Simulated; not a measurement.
# Ce3Pd3Mg3, PBE: a self-consistent calculation at fixed positions

Program: an electronic-structure code (development build), plane waves with its own PAW datasets. The cell is strained, with displaced atoms. It was generated, and needn't be a real material.

## Input

Lengths are in Å, energies in eV and positions fractional. Keys for the starting density, mixing and convergence are left out.

```yaml
crystal:
  lattice:
    - [3.886388, 6.72841, -0.022659]
    - [-3.692055, 6.616212, -0.069122]
    - [0.024849, -0.02834, 4.226812]
  atoms:
    - { symbol: Ce, position: [0.613495, 0.377353, 0.521823] }
    - { symbol: Ce, position: [0.424096, 0.033931, 0.466216] }
    - { symbol: Ce, position: [0.998386, 0.613639, 0.538532] }
    - { symbol: Pd, position: [0.965632, 0.014335, 0.494344] }
    - { symbol: Mg, position: [0.249916, 0.758472, 0.023202] }
    - { symbol: Mg, position: [0.743822, 0.035538, 0.020091] }
    - { symbol: Mg, position: [0.99044, 0.205775, 0.026779] }
    - { symbol: Pd, position: [0.312051, 0.337025, 0.991791] }
    - { symbol: Pd, position: [0.670005, 0.701023, 0.024546] }
kpoints:
  mp_grid: { grid: [3, 3, 4], shift: [0.5, 0.5, 0.5] }
magnetization:
  spin_polarized: false
scf:
  occupations: { method: fermi_dirac }
  lower_state_search: "off"
hamiltonian:
  pseudopotentials: { kind: paw }
  xc: pbe
basis:
  ecutwfc: 420
```

## Result

- Free energy: -46420.6683 eV per cell, -5157.8520 eV per atom (its zero depends on the PAW datasets)
- Energy extrapolated to zero smearing: -46420.2637 eV per cell
- Valence electrons: 120
- k-points at the start of the run: 18
- Spin: not polarised

Electrons near each atom are the smooth valence density's integral over a sphere (radii in Å: Ce 1.40, Pd 1.40, Mg 1.40). The spheres may overlap, only waves up to 11 Å⁻¹ are summed, and the values aren't ionic charges.

| Atom | Electrons |
|---|---|
| Ce 1 | 9.37 |
| Ce 2 | 9.35 |
| Ce 3 | 9.30 |
| Pd 4 | 17.46 |
| Mg 5 | 8.92 |
| Mg 6 | 9.22 |
| Mg 7 | 9.08 |
| Pd 8 | 17.30 |
| Pd 9 | 17.22 |

Long-wave Fourier components of the smooth valence density, as its integral over the cell times exp(-iG·r), in electrons:

| h k l | d, Å | Re | Im |
|---|---|---|---|
| 1 0 0 | 6.672 | 4.41 | 5.30 |
| 1 1 0 | 6.670 | 2.01 | 7.58 |
| 0 1 0 | 6.506 | 9.97 | -3.99 |
| 0 0 1 | 4.226 | 17.5 | -4.40 |
| 2 1 0 | 3.885 | 29.2 | 2.94 |
| 1 -1 0 | 3.788 | 22.5 | 9.21 |
| 1 2 0 | 3.786 | 27.3 | -5.08 |
| 1 1 -1 | 3.592 | -10.8 | -2.86 |
| 1 0 1 | 3.577 | -11.8 | -3.41 |
| 0 1 -1 | 3.572 | -12.7 | 6.93 |
| 1 0 -1 | 3.564 | -14.4 | -5.22 |
| 1 1 1 | 3.548 | -17.8 | -3.34 |
| 0 1 1 | 3.516 | -9.59 | -1.89 |
| 2 0 0 | 3.336 | -2.53 | 2.98 |

This state isn't known to be the ground state.
